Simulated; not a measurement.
# RhS, PBE0: a self-consistent calculation at fixed positions

Program: an electronic-structure code (development build), plane waves with its own PAW datasets. The cell is a known structure type with other elements put in, at an estimated volume. It was generated, and needn't be a real material.

## Input

Lengths are in Å, energies in eV and positions fractional. Keys for the starting density, mixing and convergence are left out.

```yaml
crystal:
  lattice:
    - [0.0, 2.465056, 2.465056]
    - [2.465056, 0.0, 2.465056]
    - [2.465056, 2.465056, 0.0]
  atoms:
    - { symbol: Rh, position: [0.0, 0.0, 0.0], spin: 1.0 }
    - { symbol: S, position: [0.5, 0.5, 0.5] }
kpoints:
  mp_grid: { grid: [4, 4, 4], shift: [0, 0, 0] }
magnetization:
  spin_polarized: true
scf:
  occupations: { method: fermi_dirac }
hamiltonian:
  pseudopotentials: { kind: paw }
  xc: pbe0
basis:
  ecutwfc: 420
```

## Result

The hybrid ran on the mesh above. Its free energy and density were then corrected to a 6×6×6 mesh, by adding the change that a PBE run showed between the two meshes.

- Free energy: -7307.3844 eV per cell, -3653.6922 eV per atom (its zero depends on the PAW datasets)
- Valence electrons: 23
- Spin: collinear
- Total spin moment of the cell: about 0.1 μB

Electrons near each atom are the smooth valence density's integral over a sphere (radii in Å: Rh 1.40, S 1.32). The spheres may overlap, only waves up to 11 Å⁻¹ are summed, and the values aren't ionic charges. The spin moments are the program's own, from other spheres that don't overlap.

| Atom | Electrons | Spin moment, μB |
|---|---|---|
| Rh 1 | 16.31 | 0.09 |
| S 2 | 5.54 | -0.01 |

Long-wave Fourier components of the smooth valence density, as its integral over the cell times exp(-iG·r), in electrons:

| h k l | d, Å | Re | Im |
|---|---|---|---|
| 0 0 1 | 2.846 | 7.91 | 0.00 |
| 0 1 0 | 2.846 | 7.91 | 0.00 |
| 1 0 0 | 2.846 | 7.91 | 0.00 |
| 1 1 1 | 2.846 | 7.91 | 0.00 |
| 0 1 1 | 2.465 | 10.5 | 0.00 |
| 1 0 1 | 2.465 | 10.5 | 0.00 |
| 1 1 0 | 2.465 | 10.5 | 0.00 |
| 0 1 -1 | 1.743 | 5.62 | 0.00 |
| 1 0 -1 | 1.743 | 5.60 | 0.00 |
| 1 1 2 | 1.743 | 5.62 | 0.00 |
| 1 2 1 | 1.743 | 5.60 | 0.00 |
| 1 -1 0 | 1.743 | 5.62 | 0.00 |
| 2 1 1 | 1.743 | 5.62 | 0.00 |
| 0 1 2 | 1.486 | 3.72 | 0.00 |

This state isn't known to be the ground state.
